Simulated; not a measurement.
# NiNC2S2, a composed functional: a self-consistent calculation at fixed positions

Program: an electronic-structure code (development build), plane waves with its own PAW datasets. The cell is a crystal's, with a point defect. It was generated, and needn't be a real material.

## Input

Lengths are in Å, energies in eV and positions fractional. Keys for the starting density, mixing and convergence are left out.

```yaml
crystal:
  lattice:
    - [-0.017906, 3.78656, -0.013783]
    - [5.403813, -1.919274, 0.005646]
    - [1.905311, 0.013209, -6.014126]
  atoms:
    - { symbol: Ni, position: [0.966568, 0.9876, 0.016486], spin: 2.0 }
    - { symbol: "N", position: [0.138222, 0.262139, 0.168546] }
    - { symbol: C, position: [0.762034, 0.527702, 0.789741] }
    - { symbol: C, position: [0.2587, 0.484167, 0.195338] }
    - { symbol: S, position: [0.633055, 0.233663, 0.762538] }
    - { symbol: S, position: [0.385469, 0.763425, 0.249387] }
kpoints:
  mp_grid: { grid: [3, 2, 2], shift: [0, 0, 0] }
magnetization:
  spin_polarized: true
scf:
  occupations: { method: gaussian, width: 0.0309 }
hamiltonian:
  pseudopotentials: { kind: paw }
  xc:
    exchange: pbe
    correlation: pbe
    exx: [{ coeff: 0.179, omega: 0.561 }, { coeff: 0.106 }]
basis:
  ecutwfc: 420
```

## Result

The hybrid ran on the mesh above. Its free energy and density were then corrected to a 5×4×3 mesh, by adding the change that a PBE run showed between the two meshes.

- Free energy: -8523.9291 eV per cell, -1420.6549 eV per atom (its zero depends on the PAW datasets)
- Valence electrons: 43
- k-points at the start of the run: 8
- Spin: collinear
- Total spin moment of the cell: about 1.0 μB

Electrons near each atom are the smooth valence density's integral over a sphere (radii in Å: Ni 1.38, N 1.02, C 1.06, S 1.32). The spheres may overlap, only waves up to 11 Å⁻¹ are summed, and the values aren't ionic charges. The spin moments are the program's own, from other spheres that don't overlap.

| Atom | Electrons | Spin moment, μB |
|---|---|---|
| Ni 1 | 17.32 | 1.18 |
| N 2 | 5.13 | 0.04 |
| C 3 | 3.50 | -0.19 |
| C 4 | 4.51 | -0.01 |
| S 5 | 5.61 | 0.03 |
| S 6 | 5.68 | 0.02 |

Long-wave Fourier components of the smooth valence density, as its integral over the cell times exp(-iG·r), in electrons:

| h k l | d, Å | Re | Im |
|---|---|---|---|
| 0 0 1 | 6.014 | 21.0 | -5.57 |
| 0 1 0 | 5.142 | 10.1 | -2.80 |
| 0 1 1 | 4.667 | 17.6 | -2.60 |
| 1 -1 0 | 3.566 | 12.8 | 4.88 |
| 1 0 0 | 3.540 | 12.1 | 0.49 |
| 0 1 -1 | 3.430 | 10.2 | 0.39 |
| 1 0 1 | 3.211 | 3.99 | -1.32 |
| 1 -1 -1 | 3.208 | 4.39 | 7.10 |
| 0 1 2 | 3.024 | 14.1 | 0.24 |
| 0 0 2 | 3.007 | 2.80 | -5.65 |
| 1 -1 1 | 2.944 | 23.7 | -0.72 |
| 1 0 -1 | 2.913 | 23.2 | 4.26 |
| 0 2 1 | 2.674 | 14.4 | 3.41 |
| 0 2 0 | 2.571 | 8.98 | 2.04 |

This state isn't known to be the ground state.
